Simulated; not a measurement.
# Cr2O2Br2, r2SCAN with spin-orbit coupling: a self-consistent calculation at fixed positions

Program: an electronic-structure code (development build), plane waves with its own PAW datasets. The cell is strained, with displaced atoms. It was generated, and needn't be a real material.

## Input

Lengths are in Å, energies in eV and positions fractional. Keys for the starting density, mixing and convergence are left out.

```yaml
crystal:
  lattice:
    - [3.738052, -0.00917, 0.031438]
    - [-0.007672, 3.126282, 0.016801]
    - [0.068035, 0.043459, 8.055298]
  atoms:
    - { symbol: Cr, position: [0.250313, 0.244046, 0.111705], spin: 3, spin_axis: [0.99996, -0.00245, 0.00841] }
    - { symbol: Cr, position: [0.776851, 0.754955, 0.891352], spin: 3, spin_axis: [0.99996, -0.00245, 0.00841] }
    - { symbol: O, position: [0.227663, 0.749337, 0.962834] }
    - { symbol: O, position: [0.753323, 0.219005, 0.044904] }
    - { symbol: Br, position: [0.228676, 0.756749, 0.320171] }
    - { symbol: Br, position: [0.730748, 0.225604, 0.67535] }
kpoints:
  mp_grid: { grid: [5, 6, 3], shift: [0.0, 0.5, 0.0] }
magnetization:
  noncollinear: true
  spin_orbit: true
scf:
  occupations: { method: fermi_dirac }
hamiltonian:
  pseudopotentials: { kind: paw_fr }
  xc: r2scan
basis:
  ecutwfc: 500
```

## Result

- Free energy: -13483.6948 eV per cell, -2247.2825 eV per atom (its zero depends on the PAW datasets)
- Energy extrapolated to zero smearing: -13483.6945 eV per cell
- Valence electrons: 54
- k-points at the start of the run: 90
- Spin: spinor wavefunctions
- Total spin moment of the cell: about (6.0, 0.0, 0.1) μB

Electrons near each atom are the smooth valence density's integral over a sphere (radii in Å: Cr 1.40, O 0.95, Br 1.40). The spheres may overlap, only waves up to 11 Å⁻¹ are summed, and the values aren't ionic charges. The spin moments are the program's own, under a smooth weight round each atom that overlaps its neighbours', so an atom can show some of a neighbour's spin and they needn't add up to the total.

| Atom | Electrons | Spin moment (x, y, z), μB |
|---|---|---|
| Cr 1 | 14.26 | 2.60, -0.01, 0.02 |
| Cr 2 | 14.29 | 2.58, -0.01, 0.02 |
| O 3 | 5.88 | 0.60, 0.00, 0.01 |
| O 4 | 5.85 | 0.55, 0.00, 0.01 |
| Br 5 | 6.36 | 0.10, 0.00, 0.00 |
| Br 6 | 6.31 | 0.07, 0.00, 0.00 |

Long-wave Fourier components of the smooth valence density, as its integral over the cell times exp(-iG·r), in electrons:

| h k l | d, Å | Re | Im |
|---|---|---|---|
| 0 0 1 | 8.054 | 25.7 | -0.54 |
| 0 0 2 | 4.027 | 7.57 | -0.67 |
| 1 0 0 | 3.738 | 2.61 | -0.10 |
| 1 0 1 | 3.412 | -14.5 | 0.31 |
| 1 0 -1 | 3.369 | 18.4 | -0.51 |
| 0 1 0 | 3.126 | 2.17 | 0.13 |
| 0 1 1 | 2.925 | -7.90 | 0.29 |
| 0 1 -1 | 2.904 | 10.0 | 0.31 |
| 1 0 2 | 2.763 | -8.46 | 2.39 |
| 1 0 -2 | 2.717 | 10.2 | -1.86 |
| 0 0 3 | 2.685 | 2.01 | 0.01 |
| 0 1 2 | 2.482 | -22.2 | -0.17 |
| 0 1 -2 | 2.457 | 22.9 | 1.09 |
| 1 -1 0 | 2.404 | 4.96 | -1.34 |

This state isn't known to be the ground state.
